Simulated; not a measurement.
# Ir2P2O8H4, a composed functional: a self-consistent calculation at fixed positions

Program: an electronic-structure code (development build), plane waves with its own PAW datasets. The cell is a known structure type with other elements put in, at an estimated volume. It was generated, and needn't be a real material.

## Input

Lengths are in Å, energies in eV and positions fractional. Keys for the starting density, mixing and convergence are left out.

```yaml
crystal:
  lattice:
    - [-3.445635, 3.445635, 3.232311]
    - [3.445635, -3.445635, 3.232311]
    - [3.445635, 3.445635, -3.232311]
  atoms:
    - { symbol: Ir, position: [0.5, 0.5, 0.0] }
    - { symbol: Ir, position: [0.25, 0.75, 0.5] }
    - { symbol: P, position: [0.0, 0.0, 0.0] }
    - { symbol: P, position: [0.75, 0.25, 0.5] }
    - { symbol: O, position: [0.22, 0.283, 0.225] }
    - { symbol: O, position: [0.717, 0.942, 0.937] }
    - { symbol: O, position: [0.058, 0.995, 0.775] }
    - { symbol: O, position: [0.005, 0.78, 0.063] }
    - { symbol: O, position: [0.53, 0.255, 0.563] }
    - { symbol: O, position: [0.033, 0.47, 0.725] }
    - { symbol: O, position: [0.692, 0.967, 0.437] }
    - { symbol: O, position: [0.745, 0.308, 0.275] }
    - { symbol: H, position: [0.375, 0.27, 0.395] }
    - { symbol: H, position: [0.73, 0.125, 0.105] }
    - { symbol: H, position: [0.875, 0.98, 0.605] }
    - { symbol: H, position: [0.02, 0.625, 0.895] }
kpoints:
  mp_grid: { grid: [4, 4, 4], shift: [0.0, 0.0, 0.0] }
magnetization:
  spin_polarized: false
scf:
  occupations: { method: fermi_dirac, width: 0.0511 }
  lower_state_search: "off"
hamiltonian:
  pseudopotentials: { kind: paw }
  xc: { exchange: { b88: 0.82, rpw86: 0.18 }, correlation: vwn5 }
basis:
  ecutwfc: 420
```

## Result

- Free energy: -30367.9381 eV per cell, -1897.9961 eV per atom (its zero depends on the PAW datasets)
- Energy extrapolated to zero smearing: -30367.8337 eV per cell
- Valence electrons: 96
- k-points at the start of the run: 13
- Spin: not polarised

Electrons near each atom are the smooth valence density's integral over a sphere (radii in Å: Ir 1.40, P 1.39, O 0.95, H 0.66). The spheres may overlap, only waves up to 11 Å⁻¹ are summed, and the values aren't ionic charges.

| Atom | Electrons |
|---|---|
| Ir 1 | 15.40 |
| Ir 2 | 15.40 |
| P 3 | 11.87 |
| P 4 | 11.87 |
| O 5 | 6.12 |
| O 6 | 6.12 |
| O 7 | 6.12 |
| O 8 | 6.12 |
| O 9 | 6.12 |
| O 10 | 6.12 |
| O 11 | 6.12 |
| O 12 | 6.12 |
| H 13 | 0.91 |
| H 14 | 0.91 |
| H 15 | 0.91 |
| H 16 | 0.91 |

Long-wave Fourier components of the smooth valence density, as its integral over the cell times exp(-iG·r), in electrons:

| h k l | d, Å | Re | Im |
|---|---|---|---|
| 0 1 0 | 4.715 | -1.68 | 1.68 |
| 0 1 -1 | 4.715 | -1.68 | -1.68 |
| 1 0 0 | 4.715 | -1.68 | -1.68 |
| 1 0 -1 | 4.715 | -1.68 | 1.68 |
| 1 -1 1 | 3.446 | 30.7 | 0.00 |
| 1 -1 -1 | 3.446 | 30.7 | 0.00 |
| 0 1 1 | 2.782 | -11.3 | 2.94 |
| 0 1 -2 | 2.782 | 2.94 | 11.3 |
| 1 0 1 | 2.782 | 2.94 | 11.3 |
| 1 0 -2 | 2.782 | -11.3 | 2.94 |
| 1 -2 0 | 2.782 | 2.94 | 11.3 |
| 1 -2 1 | 2.782 | -11.3 | 2.94 |
| 2 -1 0 | 2.782 | -11.3 | -2.94 |
| 2 -1 -1 | 2.782 | 2.94 | -11.3 |

This state isn't known to be the ground state.
